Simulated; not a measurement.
# N6SeCs2, a composed functional: a self-consistent calculation at fixed positions

Program: an electronic-structure code (development build), plane waves with its own PAW datasets. The cell is a known structure type with other elements put in, then strained and with its atoms displaced. It was generated, and needn't be a real material.

## Input

Lengths are in Å, energies in eV and positions fractional. Keys for the starting density, mixing and convergence are left out.

```yaml
crystal:
  lattice:
    - [-0.10173, 4.405323, 4.510615]
    - [4.407463, -0.064211, 4.473096]
    - [4.51521, 4.475551, -0.171958]
  atoms:
    - { symbol: "N", position: [0.779898, 0.20128, 0.196587] }
    - { symbol: "N", position: [0.173717, 0.822613, 0.19371] }
    - { symbol: "N", position: [0.209597, 0.808826, 0.805009] }
    - { symbol: "N", position: [0.787406, 0.209025, 0.789854] }
    - { symbol: "N", position: [0.203743, 0.157139, 0.821645] }
    - { symbol: "N", position: [0.760803, 0.819934, 0.214161] }
    - { symbol: Se, position: [0.988373, 0.016913, 0.001356] }
    - { symbol: Cs, position: [0.253933, 0.259137, 0.258934] }
    - { symbol: Cs, position: [0.727869, 0.751309, 0.73432] }
kpoints:
  mp_grid: { grid: [2, 2, 2], shift: [0, 0, 0] }
magnetization:
  spin_polarized: false
scf:
  occupations: { method: fermi_dirac, width: 0.0515 }
hamiltonian:
  pseudopotentials: { kind: paw }
  xc: { preset: r2scan0, exx: 0.09 }
basis:
  ecutwfc: 500
```

## Result

The hybrid ran on the mesh above. Its free energy and density were then corrected to a 4×4×4 mesh, by adding the change that an r2SCAN run showed between the two meshes.

- Free energy: -19135.8812 eV per cell, -2126.2090 eV per atom (its zero depends on the PAW datasets)
- Valence electrons: 64
- k-points at the start of the run: 8
- Spin: not polarised

Electrons near each atom are the smooth valence density's integral over a sphere (radii in Å: N 1.02, Se 1.40, Cs 1.40). The spheres may overlap, only waves up to 11 Å⁻¹ are summed, and the values aren't ionic charges.

| Atom | Electrons |
|---|---|
| N 1 | 4.68 |
| N 2 | 4.70 |
| N 3 | 4.53 |
| N 4 | 4.51 |
| N 5 | 4.80 |
| N 6 | 4.42 |
| Se 7 | 18.29 |
| Cs 8 | 6.69 |
| Cs 9 | 6.70 |

Long-wave Fourier components of the smooth valence density, as its integral over the cell times exp(-iG·r), in electrons:

| h k l | d, Å | Re | Im |
|---|---|---|---|
| 0 0 1 | 5.352 | 21.1 | -0.34 |
| 1 0 0 | 5.243 | 18.8 | 1.54 |
| 0 1 0 | 5.188 | 23.4 | -1.55 |
| 1 1 1 | 5.090 | 25.0 | -0.10 |
| 1 1 0 | 4.573 | 12.9 | -1.65 |
| 0 1 1 | 4.509 | 12.4 | -1.85 |
| 1 0 1 | 4.471 | 12.4 | -0.91 |
| 1 0 -1 | 3.287 | 13.3 | 0.09 |
| 0 1 -1 | 3.245 | 14.9 | -1.69 |
| 1 1 2 | 3.175 | 14.0 | -1.10 |
| 1 -1 0 | 3.174 | 13.1 | 1.28 |
| 2 1 1 | 3.151 | 12.8 | -0.98 |
| 1 2 1 | 3.139 | 14.6 | -2.15 |
| 1 1 -1 | 2.807 | 8.23 | -1.76 |

This state isn't known to be the ground state.
